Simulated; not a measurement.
# O4Na2Tl2Ag4Y2In2, PBE: a self-consistent calculation at fixed positions

Program: an electronic-structure code (development build), plane waves with its own PAW datasets. The cell is a stack of two films. It was generated, and needn't be a real material.

## Input

Lengths are in Å, energies in eV and positions fractional. Keys for the starting density, mixing and convergence are left out.

```yaml
crystal:
  lattice:
    - [4.191536, -0.008571, -0.001119]
    - [2.088343, 3.561535, -0.002376]
    - [-0.005218, -0.009776, 19.285428]
  atoms:
    - { symbol: O, position: [0.714243, 0.043073, 0.022196] }
    - { symbol: O, position: [0.343551, 0.72093, 0.209817] }
    - { symbol: O, position: [0.988179, 0.409289, 0.12209] }
    - { symbol: O, position: [0.691399, 0.038801, 0.30985] }
    - { symbol: Na, position: [0.723764, 0.067008, 0.167245] }
    - { symbol: Na, position: [0.338245, 0.728792, 0.35635] }
    - { symbol: Tl, position: [0.371448, 0.729924, 0.068427] }
    - { symbol: Tl, position: [0.003867, 0.420299, 0.266786] }
    - { symbol: Ag, position: [0.244476, 0.30372, 0.423971] }
    - { symbol: Ag, position: [0.580764, 0.645664, 0.721372] }
    - { symbol: Ag, position: [0.883962, 0.001631, 0.576827] }
    - { symbol: Ag, position: [0.236424, 0.316794, 0.874293] }
    - { symbol: "Y", position: [0.538599, 0.658321, 0.501086] }
    - { symbol: "Y", position: [0.903253, 0.994483, 0.797351] }
    - { symbol: In, position: [0.226085, 0.360152, 0.647449] }
    - { symbol: In, position: [0.580002, 0.640217, 0.943384] }
kpoints:
  mp_grid: { grid: [5, 5, 1], shift: [0.0, 0.5, 0.5] }
magnetization:
  spin_polarized: false
scf:
  occupations: { method: fermi_dirac }
  lower_state_search: "off"
hamiltonian:
  pseudopotentials: { kind: paw }
  xc: pbe
basis:
  ecutwfc: 420
```

## Result

- Free energy: -77377.9931 eV per cell, -4836.1246 eV per atom (its zero depends on the PAW datasets)
- Energy extrapolated to zero smearing: -77377.8805 eV per cell
- Valence electrons: 192
- k-points at the start of the run: 13
- Spin: not polarised

Electrons near each atom are the smooth valence density's integral over a sphere (radii in Å: O 0.95, Na 1.40, Tl 1.40, Ag 1.40, Y 1.40, In 1.40). The spheres may overlap, only waves up to 11 Å⁻¹ are summed, and the values aren't ionic charges.

| Atom | Electrons |
|---|---|
| O 1 | 5.42 |
| O 2 | 5.44 |
| O 3 | 5.44 |
| O 4 | 5.46 |
| Na 5 | 8.43 |
| Na 6 | 8.64 |
| Tl 7 | 11.18 |
| Tl 8 | 11.12 |
| Ag 9 | 18.22 |
| Ag 10 | 18.27 |
| Ag 11 | 18.29 |
| Ag 12 | 18.29 |
| Y 13 | 9.00 |
| Y 14 | 8.98 |
| In 15 | 11.57 |
| In 16 | 11.51 |

Long-wave Fourier components of the smooth valence density, as its integral over the cell times exp(-iG·r), in electrons:

| h k l | d, Å | Re | Im |
|---|---|---|---|
| 0 0 1 | 19.285 | -8.07 | 7.88 |
| 0 0 2 | 9.643 | -2.69 | 1.31 |
| 0 0 3 | 6.428 | 0.25 | 2.19 |
| 0 0 4 | 4.821 | -11.9 | 3.77 |
| 0 0 5 | 3.857 | -5.00 | -2.38 |
| 1 0 0 | 3.620 | -10.4 | -10.7 |
| 1 1 0 | 3.607 | -5.06 | -1.62 |
| 0 1 0 | 3.566 | -11.1 | -1.82 |
| 1 0 1 | 3.558 | -14.4 | 1.71 |
| 1 0 -1 | 3.558 | -3.21 | 10.0 |
| 1 1 -1 | 3.546 | -2.76 | -7.94 |
| 1 1 1 | 3.545 | 3.77 | -8.47 |
| 0 1 -1 | 3.507 | -3.02 | 9.40 |
| 0 1 1 | 3.506 | -5.23 | 3.08 |

This state isn't known to be the ground state.
